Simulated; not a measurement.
# CsIO3, r2SCAN: a self-consistent calculation at fixed positions

Program: an electronic-structure code (development build), plane waves with its own PAW datasets. The cell matches entry 4002889 of the Crystallography Open Database, at 0.976 times its volume per atom.

## Input

Lengths are in Å, energies in eV and positions fractional. Keys for the starting density, mixing and convergence are left out.

```yaml
crystal:
  lattice:
    - [3.27600351, 1.89140336, 2.67400172]
    - [-3.27600351, 1.89140336, 2.67400172]
    - [0.0, -3.78280672, 2.67400172]
  atoms:
    - { symbol: Cs, position: [0.3119, 0.3119, 0.3119] }
    - { symbol: I, position: [0.8033, 0.8033, 0.8033] }
    - { symbol: O, position: [0.8117, 0.3986, 0.8117] }
    - { symbol: O, position: [0.8117, 0.8117, 0.3986] }
    - { symbol: O, position: [0.3986, 0.8117, 0.8117] }
kpoints:
  mp_grid: { grid: [4, 4, 4], shift: [0.0, 0.0, 0.0] }
magnetization:
  spin_polarized: false
scf:
  occupations: { method: fermi_dirac }
  lower_state_search: "off"
hamiltonian:
  pseudopotentials: { kind: paw }
  xc: r2scan
basis:
  ecutwfc: 500
```

## Result

- Free energy: -14916.6128 eV per cell, -2983.3226 eV per atom (its zero depends on the PAW datasets)
- Energy extrapolated to zero smearing: -14916.6128 eV per cell
- Valence electrons: 44
- k-points at the start of the run: 13
- Spin: not polarised

Electrons near each atom are the smooth valence density's integral over a sphere (radii in Å: Cs 1.40, I 1.40, O 0.95). The spheres may overlap, only waves up to 11 Å⁻¹ are summed, and the values aren't ionic charges.

| Atom | Electrons |
|---|---|
| Cs 1 | 6.71 |
| I 2 | 15.61 |
| O 3 | 5.68 |
| O 4 | 5.68 |
| O 5 | 5.68 |

Long-wave Fourier components of the smooth valence density, as the integral over the cell of the density times exp(-iG·r), in electrons:

| h k l | d, Å | Re | Im |
|---|---|---|---|
| 0 0 1 | 4.633 | 1.89 | 13.9 |
| 0 1 0 | 4.633 | 1.89 | 13.9 |
| 1 0 0 | 4.633 | 1.89 | 13.9 |
| 0 1 -1 | 3.276 | 10.6 | 0.00 |
| 1 0 -1 | 3.276 | 10.6 | 0.00 |
| 1 -1 0 | 3.276 | 10.6 | 0.00 |
| 0 1 1 | 3.275 | -11.7 | 3.07 |
| 1 0 1 | 3.275 | -11.7 | 3.07 |
| 1 1 0 | 3.275 | -11.7 | 3.07 |
| 1 -1 1 | 2.675 | -3.90 | -2.64 |
| 1 -1 -1 | 2.675 | -3.90 | 2.64 |
| 1 1 -1 | 2.675 | -3.90 | -2.64 |
| 1 1 1 | 2.674 | 6.87 | -5.60 |
| 0 0 2 | 2.316 | -11.0 | 14.4 |

This state isn't known to be the ground state.
